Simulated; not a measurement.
# TiH6K2O6, r2SCAN: a self-consistent calculation at fixed positions

Program: an electronic-structure code (development build), plane waves with its own PAW datasets. The cell is a known structure type with other elements put in, at an estimated volume. It was generated, and needn't be a real material.

## Input

Lengths are in Å, energies in eV and positions fractional. Keys for the starting density, mixing and convergence are left out.

```yaml
crystal:
  lattice:
    - [3.21290251, 1.85496644, 4.19578256]
    - [-3.21290251, 1.85496644, 4.19578256]
    - [0.0, -3.70994191, 4.19578256]
  atoms:
    - { symbol: Ti, position: [0.0, 0.0, 0.0] }
    - { symbol: H, position: [0.23731, 0.359005, 0.797866] }
    - { symbol: H, position: [0.797866, 0.23731, 0.359005] }
    - { symbol: H, position: [0.359005, 0.797866, 0.23731] }
    - { symbol: H, position: [0.76269, 0.640995, 0.202134] }
    - { symbol: H, position: [0.202134, 0.76269, 0.640995] }
    - { symbol: H, position: [0.640995, 0.202134, 0.76269] }
    - { symbol: K, position: [0.28715, 0.28715, 0.28715] }
    - { symbol: K, position: [0.71285, 0.71285, 0.71285] }
    - { symbol: O, position: [0.296, 0.1778, 0.7986] }
    - { symbol: O, position: [0.7986, 0.296, 0.1778] }
    - { symbol: O, position: [0.1778, 0.7986, 0.296] }
    - { symbol: O, position: [0.704, 0.8222, 0.2014] }
    - { symbol: O, position: [0.2014, 0.704, 0.8222] }
    - { symbol: O, position: [0.8222, 0.2014, 0.704] }
kpoints:
  mp_grid: { grid: [4, 4, 4], shift: [0.0, 0.0, 0.0] }
magnetization:
  spin_polarized: false
scf:
  occupations: { method: fermi_dirac }
  lower_state_search: "off"
hamiltonian:
  pseudopotentials: { kind: paw }
  xc: r2scan
basis:
  ecutwfc: 500
```

## Result

- Free energy: -9106.4082 eV per cell, -607.0939 eV per atom (its zero depends on the PAW datasets)
- Energy extrapolated to zero smearing: -9106.4082 eV per cell
- Valence electrons: 72
- k-points at the start of the run: 14
- Spin: not polarised

Electrons near each atom are the smooth valence density's integral over a sphere (radii in Å: Ti 1.40, H 0.66, K 1.40, O 0.95). The spheres may overlap, only waves up to 11 Å⁻¹ are summed, and the values aren't ionic charges.

| Atom | Electrons |
|---|---|
| Ti 1 | 11.38 |
| H 2 | 1.10 |
| H 3 | 1.10 |
| H 4 | 1.10 |
| H 5 | 1.10 |
| H 6 | 1.10 |
| H 7 | 1.10 |
| K 8 | 7.86 |
| K 9 | 7.86 |
| O 10 | 5.89 |
| O 11 | 5.89 |
| O 12 | 5.89 |
| O 13 | 5.89 |
| O 14 | 5.89 |
| O 15 | 5.89 |

Long-wave Fourier components of the smooth valence density, as its integral over the cell times exp(-iG·r), in electrons:

| h k l | d, Å | Re | Im |
|---|---|---|---|
| 0 0 1 | 5.090 | 11.0 | 0.00 |
| 0 1 0 | 5.090 | 11.0 | 0.00 |
| 1 0 0 | 5.090 | 11.0 | 0.00 |
| 1 1 1 | 4.196 | 9.38 | 0.00 |
| 1 0 1 | 4.169 | 6.99 | 0.00 |
| 1 1 0 | 4.169 | 6.99 | 0.00 |
| 0 1 1 | 4.169 | 6.99 | 0.00 |
| 0 1 -1 | 3.213 | 7.58 | 0.00 |
| 1 0 -1 | 3.213 | 7.58 | 0.00 |
| 1 -1 0 | 3.213 | 7.58 | 0.00 |
| 1 1 2 | 2.739 | 3.43 | 0.00 |
| 1 2 1 | 2.739 | 3.43 | 0.00 |
| 2 1 1 | 2.739 | 3.43 | 0.00 |
| 1 1 -1 | 2.717 | 4.99 | 0.00 |

This state isn't known to be the ground state.
